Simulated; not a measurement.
# BaZn4As3, a composed functional: a self-consistent calculation at fixed positions

Program: an electronic-structure code (development build), plane waves with its own PAW datasets. The cell is a known structure type with other elements put in, then strained and with its atoms displaced. It was generated, and needn't be a real material.

## Input

Lengths are in Å, energies in eV and positions fractional. Keys for the starting density, mixing and convergence are left out.

```yaml
crystal:
  lattice:
    - [3.962031, 0.004694, -0.006072]
    - [0.004694, 3.964486, -0.00831]
    - [-0.015359, -0.021021, 10.028589]
  atoms:
    - { symbol: Ba, position: [0.008833, 0.96746, 0.496775] }
    - { symbol: Zn, position: [0.006351, 0.508711, 0.160993] }
    - { symbol: Zn, position: [0.468576, 0.956662, 0.196738] }
    - { symbol: Zn, position: [0.998592, 0.472176, 0.829737] }
    - { symbol: Zn, position: [0.55222, 0.986521, 0.85583] }
    - { symbol: As, position: [0.461624, 0.476492, 0.274353] }
    - { symbol: As, position: [0.492682, 0.480897, 0.704508] }
    - { symbol: As, position: [0.990907, 0.97572, 0.008404] }
kpoints:
  mp_grid: { grid: [5, 5, 2], shift: [0.0, 0.5, 0.0] }
magnetization:
  spin_polarized: false
scf:
  occupations: { method: methfessel_paxton, width: 0.1056 }
  lower_state_search: "off"
hamiltonian:
  pseudopotentials: { kind: paw }
  xc: { exchange: { b88: 0.26, rpw86: 0.74 }, correlation: pbe }
basis:
  ecutwfc: 420
```

## Result

- Free energy: -34017.8688 eV per cell, -4252.2336 eV per atom (its zero depends on the PAW datasets)
- Energy extrapolated to zero smearing: -34017.8674 eV per cell
- Valence electrons: 103
- k-points at the start of the run: 26
- Spin: not polarised

Electrons near each atom are the smooth valence density's integral over a sphere (radii in Å: Ba 1.40, Zn 1.40, As 1.40). The spheres may overlap, only waves up to 11 Å⁻¹ are summed, and the values aren't ionic charges.

| Atom | Electrons |
|---|---|
| Ba 1 | 7.37 |
| Zn 2 | 11.81 |
| Zn 3 | 11.94 |
| Zn 4 | 11.52 |
| Zn 5 | 11.52 |
| As 6 | 14.88 |
| As 7 | 14.34 |
| As 8 | 14.39 |

Long-wave Fourier components of the smooth valence density, as its integral over the cell times exp(-iG·r), in electrons:

| h k l | d, Å | Re | Im |
|---|---|---|---|
| 0 0 1 | 10.028 | 21.8 | -2.81 |
| 0 0 2 | 5.014 | -24.5 | -1.13 |
| 0 1 0 | 3.965 | -7.00 | 1.93 |
| 1 0 0 | 3.962 | -5.74 | -2.07 |
| 0 1 -1 | 3.692 | 7.59 | 3.93 |
| 1 0 -1 | 3.689 | 19.3 | 1.32 |
| 0 1 1 | 3.682 | 14.3 | 0.52 |
| 1 0 1 | 3.681 | 5.97 | 3.85 |
| 0 0 3 | 3.343 | -13.7 | 7.57 |
| 0 1 -2 | 3.116 | 29.6 | -1.92 |
| 1 0 -2 | 3.113 | 35.9 | 5.48 |
| 1 0 2 | 3.104 | 28.7 | 2.36 |
| 0 1 2 | 3.104 | 34.2 | 8.71 |
| 1 1 0 | 2.806 | -0.28 | 5.32 |

This state isn't known to be the ground state.
